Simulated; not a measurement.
# Sc2Au2Si2, PBE: a self-consistent calculation at fixed positions

Program: an electronic-structure code (development build), plane waves with its own PAW datasets. The cell is a known structure type with other elements put in, at an estimated volume, with no exact symmetry. It was generated, and needn't be a real material.

## Input

Lengths are in Å, energies in eV and positions fractional. Keys for the starting density, mixing and convergence are left out.

```yaml
crystal:
  lattice:
    - [4.16837408, 0.04940538, 0.06173664]
    - [-2.04140044, 3.7005644, -0.08475018]
    - [0.09971408, -0.10049049, 6.51204718]
  atoms:
    - { symbol: Sc, position: [0.026437, 0.008351, 0.492187] }
    - { symbol: Au, position: [0.648147, 0.3141, 0.221333] }
    - { symbol: Au, position: [0.660863, 0.313699, 0.781794] }
    - { symbol: Sc, position: [0.003002, 0.978268, 0.005782] }
    - { symbol: Si, position: [0.341943, 0.707662, 0.301909] }
    - { symbol: Si, position: [0.342582, 0.664934, 0.702699] }
kpoints:
  mp_grid: { grid: [5, 5, 3], shift: [0.5, 0.5, 0.5] }
magnetization:
  spin_polarized: false
scf:
  occupations: { method: gaussian, width: 0.0164 }
hamiltonian:
  pseudopotentials: { kind: paw }
  xc: pbe
basis:
  ecutwfc: 420
```

## Result

- Free energy: -31845.8223 eV per cell, -5307.6371 eV per atom (its zero depends on the PAW datasets)
- Energy extrapolated to zero smearing: -31845.8220 eV per cell
- Valence electrons: 68
- k-points at the start of the run: 38
- Spin: not polarised

Electrons near each atom are the smooth valence density's integral over a sphere (radii in Å: Sc 1.40, Au 1.40, Si 1.40). The spheres may overlap, only waves up to 11 Å⁻¹ are summed, and the values aren't ionic charges.

| Atom | Electrons |
|---|---|
| Sc 1 | 9.76 |
| Au 2 | 18.20 |
| Au 3 | 18.16 |
| Sc 4 | 9.64 |
| Si 5 | 3.72 |
| Si 6 | 3.61 |

Long-wave Fourier components of the smooth valence density, as the integral over the cell of the density times exp(-iG·r), in electrons:

| h k l | d, Å | Re | Im |
|---|---|---|---|
| 0 0 1 | 6.508 | 4.52 | -0.84 |
| 0 1 0 | 3.723 | 2.74 | -21.5 |
| 1 0 0 | 3.674 | -2.60 | 18.2 |
| 1 -1 0 | 3.599 | -1.91 | -21.9 |
| 0 1 -1 | 3.275 | -1.74 | -3.01 |
| 0 0 2 | 3.254 | -11.9 | 0.71 |
| 1 0 1 | 3.216 | -2.70 | 5.81 |
| 1 -1 1 | 3.206 | -2.96 | -5.95 |
| 0 1 1 | 3.190 | -1.47 | -4.63 |
| 1 0 -1 | 3.183 | -1.53 | 5.25 |
| 1 -1 -1 | 3.096 | -1.23 | -3.58 |
| 0 1 -2 | 2.488 | 17.4 | 16.0 |
| 1 -1 2 | 2.465 | 20.4 | 12.4 |
| 1 0 2 | 2.450 | 20.2 | -14.6 |

This state isn't known to be the ground state.
